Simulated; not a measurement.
# Ni2Mn4O8, PBE +U: a self-consistent calculation at fixed positions

Program: an electronic-structure code (development build), plane waves with its own PAW datasets. The cell is a known structure type with other elements put in, at an estimated volume. It was generated, and needn't be a real material.

## Input

Lengths are in Å, energies in eV and positions fractional. Keys for the starting density, mixing and convergence are left out.

```yaml
crystal:
  lattice:
    - [0.0, 4.07491279, 4.07491279]
    - [4.07491279, 0.0, 4.07491279]
    - [4.07491279, 4.07491279, 0.0]
  atoms:
    - { symbol: Ni, position: [0.0, 0.0, 0.0], spin: 2.0 }
    - { symbol: Ni, position: [0.25, 0.25, 0.25], spin: 2.0 }
    - { symbol: Mn, position: [0.625, 0.625, 0.625], spin: 4.5 }
    - { symbol: Mn, position: [0.125, 0.625, 0.625], spin: -4.5 }
    - { symbol: Mn, position: [0.625, 0.625, 0.125], spin: -4.5 }
    - { symbol: Mn, position: [0.625, 0.125, 0.625], spin: -4.5 }
    - { symbol: O, position: [0.376, 0.376, 0.376] }
    - { symbol: O, position: [0.378, 0.874, 0.874] }
    - { symbol: O, position: [0.376, 0.376, 0.872] }
    - { symbol: O, position: [0.874, 0.378, 0.874] }
    - { symbol: O, position: [0.872, 0.376, 0.376] }
    - { symbol: O, position: [0.874, 0.874, 0.874] }
    - { symbol: O, position: [0.376, 0.872, 0.376] }
    - { symbol: O, position: [0.874, 0.874, 0.378] }
kpoints:
  mp_grid: { grid: [4, 4, 4], shift: [0.0, 0.0, 0.0] }
magnetization:
  spin_polarized: true
scf:
  occupations: { method: fermi_dirac }
hamiltonian:
  pseudopotentials: { kind: paw }
  xc: pbe
  hubbard:
    projectors: all-electron-ortho-atomic
    sites:
      - { species: Mn, l: d, u_eff: 3.91 }
      - { species: Ni, l: d, u_eff: 1.61 }
basis:
  ecutwfc: 420
```

## Result

- Free energy: -31803.4036 eV per cell, -2271.6717 eV per atom (its zero depends on the PAW datasets)
- Energy extrapolated to zero smearing: -31803.3258 eV per cell
- Valence electrons: 144
- k-points at the start of the run: 13
- Spin: collinear
- Total spin moment of the cell: about -12.0 μB

Electrons near each atom are the smooth valence density's integral over a sphere (radii in Å: Ni 1.38, Mn 1.40, O 0.95). The spheres may overlap, only waves up to 11 Å⁻¹ are summed, and the values aren't ionic charges. The spin moments are the program's own, from other spheres that don't overlap.

| Atom | Electrons | Spin moment, μB |
|---|---|---|
| Ni 1 | 19.15 | 1.57 |
| Ni 2 | 19.15 | 1.57 |
| Mn 3 | 14.94 | -3.67 |
| Mn 4 | 14.94 | -3.67 |
| Mn 5 | 14.94 | -3.67 |
| Mn 6 | 14.94 | -3.67 |
| O 7 | 5.79 | 0.16 |
| O 8 | 5.79 | 0.16 |
| O 9 | 5.79 | 0.16 |
| O 10 | 5.79 | 0.16 |
| O 11 | 5.79 | 0.16 |
| O 12 | 5.79 | 0.16 |
| O 13 | 5.79 | 0.16 |
| O 14 | 5.79 | 0.16 |

Long-wave Fourier components of the smooth valence density, as its integral over the cell times exp(-iG·r), in electrons:

| h k l | d, Å | Re | Im |
|---|---|---|---|
| 0 0 1 | 4.705 | -2.29 | 2.29 |
| 0 1 0 | 4.705 | -2.29 | 2.29 |
| 1 0 0 | 4.705 | -2.29 | 2.29 |
| 1 1 1 | 4.705 | -2.29 | -2.29 |
| 0 1 -1 | 2.881 | 26.3 | 0.00 |
| 1 0 -1 | 2.881 | 26.3 | 0.00 |
| 1 1 2 | 2.881 | 26.3 | 0.00 |
| 1 2 1 | 2.881 | 26.3 | 0.00 |
| 1 -1 0 | 2.881 | 26.3 | 0.00 |
| 2 1 1 | 2.881 | 26.3 | 0.00 |
| 0 1 2 | 2.457 | 24.8 | 24.8 |
| 0 2 1 | 2.457 | 24.8 | 24.8 |
| 1 0 2 | 2.457 | 24.8 | 24.8 |
| 1 1 -1 | 2.457 | 24.8 | -24.8 |

This state isn't known to be the ground state.
